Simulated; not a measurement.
# SmRu2Si2, r2SCAN +U: a self-consistent calculation at fixed positions

Program: an electronic-structure code (development build), plane waves with its own PAW datasets. The cell is a known structure type with other elements put in, then strained and with its atoms displaced. It was generated, and needn't be a real material.

## Input

Lengths are in Å, energies in eV and positions fractional. Keys for the starting density, mixing and convergence are left out.

```yaml
crystal:
  lattice:
    - [-0.072028, 4.096344, 0.00567]
    - [4.077316, -0.072028, -0.0233]
    - [2.02938, 2.005651, -4.722983]
  atoms:
    - { symbol: Sm, position: [0.932491, 0.98325, 0.022295], spin: 5.0 }
    - { symbol: Ru, position: [0.756269, 0.222597, 0.536876], spin: 2.0 }
    - { symbol: Ru, position: [0.235027, 0.736923, 0.503637], spin: 2.0 }
    - { symbol: Si, position: [0.347796, 0.401538, 0.2367], spin: 0.0 }
    - { symbol: Si, position: [0.62096, 0.618063, 0.74377], spin: 0.0 }
kpoints:
  mp_grid: { grid: [5, 5, 4], shift: [0.0, 0.0, 0.0] }
magnetization:
  spin_polarized: true
scf:
  occupations: { method: fermi_dirac }
hamiltonian:
  pseudopotentials: { kind: paw }
  xc: r2scan
  hubbard:
    projectors: all-electron-ortho-atomic
    sites: [{ species: Sm, l: f, u_eff: 4.38 }]
basis:
  ecutwfc: 500
```

## Result

- Free energy: -21320.3046 eV per cell, -4264.0609 eV per atom (its zero depends on the PAW datasets)
- Energy extrapolated to zero smearing: -21320.2598 eV per cell
- Valence electrons: 56
- k-points at the start of the run: 51
- Spin: collinear
- Total spin moment of the cell: about 5.3 μB

Electrons near each atom are the smooth valence density's integral over a sphere (radii in Å: Sm 1.40, Ru 1.40, Si 1.40). The spheres may overlap, only waves up to 11 Å⁻¹ are summed, and the values aren't ionic charges. The spin moments are the program's own, from other spheres that don't overlap.

| Atom | Electrons | Spin moment, μB |
|---|---|---|
| Sm 1 | 13.72 | 5.10 |
| Ru 2 | 15.68 | -0.03 |
| Ru 3 | 15.62 | -0.03 |
| Si 4 | 4.06 | 0.00 |
| Si 5 | 4.41 | -0.01 |

Eigenvalues of the Hubbard occupation matrices (spin up; spin down):

- Sm 1 4f: 0.02 0.06 1.00 1.00 1.00 1.00 1.00; 0.00 0.00 0.01 0.01 0.01 0.01 0.01

Long-wave Fourier components of the smooth valence density, as its integral over the cell times exp(-iG·r), in electrons:

| h k l | d, Å | Re | Im |
|---|---|---|---|
| 0 0 1 | 4.714 | -13.6 | 1.62 |
| 1 0 0 | 3.759 | 8.67 | 4.13 |
| 0 1 1 | 3.756 | 9.47 | -0.36 |
| 1 0 1 | 3.752 | 3.28 | 2.89 |
| 0 1 0 | 3.725 | 8.56 | 1.39 |
| 1 -1 0 | 2.941 | -8.84 | 4.92 |
| 1 1 1 | 2.839 | -8.91 | 2.77 |
| 1 -1 -1 | 2.506 | 22.1 | 3.47 |
| 0 1 2 | 2.502 | 5.15 | -0.86 |
| 1 0 -1 | 2.496 | 7.33 | 3.85 |
| 1 0 2 | 2.490 | 11.8 | 0.16 |
| 1 -1 1 | 2.484 | 22.1 | -2.21 |
| 0 1 -1 | 2.475 | 5.08 | 1.02 |
| 1 1 2 | 2.439 | 21.5 | 0.18 |

This state isn't known to be the ground state. An open f shell has many self-consistent states, and a run often ends in a higher one.
